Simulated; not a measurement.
# AlCNi3, PBE: a self-consistent calculation at fixed positions

Program: an electronic-structure code (development build), plane waves with its own PAW datasets. The cell is disordered. It was generated, and needn't be a real material.

## Input

Lengths are in Å, energies in eV and positions fractional. Keys for the starting density, mixing and convergence are left out.

```yaml
crystal:
  lattice:
    - [4.143811, 0.136793, -0.821609]
    - [0.804756, 4.284409, 0.069407]
    - [-0.349973, 0.449446, 3.321278]
  atoms:
    - { symbol: Al, position: [0.459193, 0.922753, 0.246238] }
    - { symbol: C, position: [0.853651, 0.989984, 0.026578] }
    - { symbol: Ni, position: [0.112474, 0.767495, 0.657202] }
    - { symbol: Ni, position: [0.546539, 0.376184, 0.542946] }
    - { symbol: Ni, position: [0.957538, 0.412849, 0.191936] }
kpoints:
  mp_grid: { grid: [5, 4, 6], shift: [0.0, 0.0, 0.0] }
magnetization:
  spin_polarized: false
scf:
  occupations: { method: fermi_dirac }
  lower_state_search: "off"
hamiltonian:
  pseudopotentials: { kind: paw }
  xc: pbe
basis:
  ecutwfc: 420
```

## Result

- Free energy: -18305.9127 eV per cell, -3661.1825 eV per atom (its zero depends on the PAW datasets)
- Energy extrapolated to zero smearing: -18305.8530 eV per cell
- Valence electrons: 61
- k-points at the start of the run: 62
- Spin: not polarised

Electrons near each atom are the smooth valence density's integral over a sphere (radii in Å: Al 1.40, C 1.06, Ni 1.38). The spheres may overlap, only waves up to 11 Å⁻¹ are summed, and the values aren't ionic charges.

| Atom | Electrons |
|---|---|
| Al 1 | 2.53 |
| C 2 | 3.69 |
| Ni 3 | 18.02 |
| Ni 4 | 17.94 |
| Ni 5 | 17.81 |

Long-wave Fourier components of the smooth valence density, as its integral over the cell times exp(-iG·r), in electrons:

| h k l | d, Å | Re | Im |
|---|---|---|---|
| 0 1 0 | 4.176 | -18.3 | -2.75 |
| 1 0 0 | 3.907 | 12.2 | 0.52 |
| 1 1 0 | 3.315 | 14.1 | 7.64 |
| 0 0 1 | 3.160 | -13.7 | 1.32 |
| 1 0 -1 | 2.976 | 3.02 | 11.0 |
| 0 1 1 | 2.806 | -8.31 | 7.92 |
| 1 -1 0 | 2.543 | -11.9 | -16.2 |
| 1 1 -1 | 2.433 | -0.76 | -29.5 |
| 1 -1 -1 | 2.414 | -19.4 | 11.6 |
| 0 1 -1 | 2.307 | 18.5 | -8.44 |
| 1 1 1 | 2.164 | -31.0 | 5.43 |
| 1 0 1 | 2.140 | 18.2 | -2.89 |
| 0 2 0 | 2.088 | -4.24 | 23.0 |
| 1 2 0 | 2.080 | -6.80 | 10.2 |

This state isn't known to be the ground state.
